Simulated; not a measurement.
# Sr4Au8, r2SCAN: a self-consistent calculation at fixed positions

Program: an electronic-structure code (development build), plane waves with its own PAW datasets. The cell is a slab in vacuum. It was generated, and needn't be a real material.

## Input

Lengths are in Å, energies in eV and positions fractional. Keys for the starting density, mixing and convergence are left out.

```yaml
crystal:
  lattice:
    - [4.834349, 0.0, 0.0]
    - [-2.522937, -5.576698, 0.0]
    - [0.0, 0.0, 18.591643]
  atoms:
    - { symbol: Sr, position: [0.53294, 0.78689, 0.062333] }
    - { symbol: Sr, position: [0.983199, 0.645958, 0.353912] }
    - { symbol: Sr, position: [0.835401, 0.145931, 0.242814] }
    - { symbol: Sr, position: [0.17498, 0.978989, 0.544286] }
    - { symbol: Au, position: [0.326615, 0.21393, 0.115698] }
    - { symbol: Au, position: [0.69465, 0.059332, 0.426761] }
    - { symbol: Au, position: [0.496083, 0.55169, 0.229296] }
    - { symbol: Au, position: [0.892399, 0.409693, 0.524818] }
    - { symbol: Au, position: [0.111867, 0.770372, 0.165022] }
    - { symbol: Au, position: [0.489662, 0.631667, 0.471188] }
    - { symbol: Au, position: [0.890727, 0.391224, 0.06774] }
    - { symbol: Au, position: [0.323709, 0.317381, 0.359624] }
kpoints:
  mp_grid: { grid: [4, 3, 1], shift: [0.0, 0.0, 0.0] }
magnetization:
  spin_polarized: false
scf:
  occupations: { method: methfessel_paxton, width: 0.14 }
  lower_state_search: "off"
hamiltonian:
  pseudopotentials: { kind: paw }
  xc: r2scan
basis:
  ecutwfc: 500
```

## Result

- Free energy: -119534.0828 eV per cell, -9961.1736 eV per atom (its zero depends on the PAW datasets)
- Energy extrapolated to zero smearing: -119534.0850 eV per cell
- Valence electrons: 192
- k-points at the start of the run: 7
- Spin: not polarised

Electrons near each atom are the smooth valence density's integral over a sphere (radii in Å: Sr 1.40, Au 1.40). The spheres may overlap, only waves up to 11 Å⁻¹ are summed, and the values aren't ionic charges.

| Atom | Electrons |
|---|---|
| Sr 1 | 8.04 |
| Sr 2 | 8.04 |
| Sr 3 | 8.01 |
| Sr 4 | 7.95 |
| Au 5 | 17.92 |
| Au 6 | 17.93 |
| Au 7 | 17.88 |
| Au 8 | 17.86 |
| Au 9 | 17.93 |
| Au 10 | 17.94 |
| Au 11 | 17.89 |
| Au 12 | 17.91 |

Long-wave Fourier components of the smooth valence density, as the integral over the cell of the density times exp(-iG·r), in electrons:

| h k l | d, Å | Re | Im |
|---|---|---|---|
| 0 0 1 | 18.592 | -28.5 | -96.8 |
| 0 0 2 | 9.296 | 32.1 | -22.2 |
| 0 0 3 | 6.197 | -42.1 | -37.3 |
| 0 1 0 | 5.577 | -30.1 | -14.5 |
| 0 1 1 | 5.342 | -2.00 | 15.7 |
| 0 1 -1 | 5.342 | 7.85 | -13.8 |
| 0 1 2 | 4.782 | 0.87 | -4.82 |
| 0 1 -2 | 4.782 | -6.49 | -13.4 |
| 0 0 4 | 4.648 | -2.32 | -3.31 |
| 1 -1 0 | 4.466 | -2.02 | 4.45 |
| 1 0 0 | 4.405 | -7.61 | -2.88 |
| 1 -1 1 | 4.342 | -2.49 | -31.2 |
| 1 -1 -1 | 4.342 | -3.28 | -3.52 |
| 1 0 1 | 4.286 | -2.29 | -0.56 |

This state isn't known to be the ground state.
